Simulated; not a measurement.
# O, a composed functional: a self-consistent calculation at fixed positions

Program: an electronic-structure code (development build), plane waves with its own PAW datasets. The system is an isolated atom, molecule or cluster in a periodic box.

## Input

Lengths are in Å, energies in eV and positions fractional. Keys for the starting density, mixing and convergence are left out.

```yaml
crystal:
  lattice:
    - [10.97501, 0.0, 0.0]
    - [0.0, 9.975521, 0.0]
    - [0.0, 0.0, 11.550299]
  atoms:
    - { symbol: O, position: [0.479189, 0.514116, 0.099865] }
kpoints:
  mp_grid: { grid: [1, 1, 1], shift: [0.0, 0.0, 0.0] }
magnetization:
  spin_polarized: false
scf:
  occupations: { method: fermi_dirac }
  lower_state_search: "off"
hamiltonian:
  pseudopotentials: { kind: paw }
  xc: { exchange: pbe, correlation: lyp }
basis:
  ecutwfc: 420
```

## Result

- Free energy: -561.1536 eV per cell, -561.1536 eV per atom (its zero depends on the PAW datasets)
- Energy extrapolated to zero smearing: -560.9626 eV per cell
- Valence electrons: 6
- k-points at the start of the run: 1
- Spin: not polarised

Electrons near each atom are the smooth valence density's integral over a sphere (radii in Å: O 0.95). The spheres may overlap, only waves up to 11 Å⁻¹ are summed, and the values aren't ionic charges.

| Atom | Electrons |
|---|---|
| O 1 | 4.98 |

Long-wave Fourier components of the smooth valence density, as its integral over the cell times exp(-iG·r), in electrons:

| h k l | d, Å | Re | Im |
|---|---|---|---|
| 0 0 1 | 11.550 | 4.73 | -3.43 |
| 1 0 0 | 10.975 | -5.77 | -0.76 |
| 0 1 0 | 9.976 | -5.76 | 0.51 |
| 1 0 1 | 7.956 | -4.98 | 2.70 |
| 1 0 -1 | 7.956 | -4.12 | -3.90 |
| 0 1 1 | 7.550 | -4.25 | 3.70 |
| 0 1 -1 | 7.550 | -4.83 | -2.89 |
| 1 1 0 | 7.382 | 5.61 | 0.24 |
| 1 -1 0 | 7.382 | 5.48 | 1.22 |
| 1 1 1 | 6.220 | 4.56 | -3.02 |
| 1 1 -1 | 6.220 | 4.29 | 3.40 |
| 1 -1 1 | 6.220 | 5.02 | -2.17 |
| 1 -1 -1 | 6.220 | 3.62 | 4.10 |
| 0 0 2 | 5.775 | 1.68 | -5.13 |

This state isn't known to be the ground state.
